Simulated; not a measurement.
# Zn2Th, PBE: a self-consistent calculation at fixed positions

Program: an electronic-structure code (development build), plane waves with its own PAW datasets. The cell matches entry 2310352 of the Crystallography Open Database, at 0.990 times its volume per atom.

## Input

Lengths are in Å, energies in eV and positions fractional. Keys for the starting density, mixing and convergence are left out.

```yaml
crystal:
  lattice:
    - [4.481959, 0.0, 0.0]
    - [-2.24098, 3.881494, 0.0]
    - [0.0, 0.0, 3.705565]
  atoms:
    - { symbol: Zn, position: [0.3333, 0.6667, 0.5] }
    - { symbol: Zn, position: [0.6666, 0.3333, 0.5] }
    - { symbol: Th, position: [0.0, 0.0, 0.0] }
kpoints:
  mp_grid: { grid: [5, 5, 5], shift: [0.0, 0.0, 0.0] }
magnetization:
  spin_polarized: false
scf:
  occupations: { method: fermi_dirac }
  lower_state_search: "off"
hamiltonian:
  pseudopotentials: { kind: paw }
  xc: pbe
basis:
  ecutwfc: 420
```

## Result

- Free energy: -19872.5758 eV per cell, -6624.1919 eV per atom (its zero depends on the PAW datasets)
- Energy extrapolated to zero smearing: -19872.5199 eV per cell
- Valence electrons: 36
- k-points at the start of the run: 27
- Spin: not polarised

Electrons near each atom are the smooth valence density's integral over a sphere (radii in Å: Zn 1.40, Th 1.40). The spheres may overlap, only waves up to 11 Å⁻¹ are summed, and the values aren't ionic charges.

| Atom | Electrons |
|---|---|
| Zn 1 | 11.42 |
| Zn 2 | 11.42 |
| Th 3 | 8.55 |

Long-wave Fourier components of the smooth valence density, as its integral over the cell times exp(-iG·r), in electrons:

| h k l | d, Å | Re | Im |
|---|---|---|---|
| 0 1 0 | 3.881 | -3.75 | 0.00 |
| 1 0 0 | 3.881 | -3.75 | 0.00 |
| 1 -1 0 | 3.881 | -3.75 | 0.00 |
| 0 0 1 | 3.706 | -13.3 | 0.00 |
| 0 1 1 | 2.680 | 10.7 | 0.00 |
| 0 1 -1 | 2.680 | 10.7 | 0.00 |
| 1 0 1 | 2.680 | 10.7 | 0.00 |
| 1 0 -1 | 2.680 | 10.7 | 0.00 |
| 1 -1 1 | 2.680 | 10.7 | 0.00 |
| 1 -1 -1 | 2.680 | 10.7 | 0.00 |
| 1 -2 0 | 2.241 | 15.5 | 0.00 |
| 1 1 0 | 2.241 | 15.5 | 0.00 |
| 2 -1 0 | 2.241 | 15.5 | 0.01 |
| 0 2 0 | 1.941 | -5.22 | 0.00 |

This state isn't known to be the ground state.
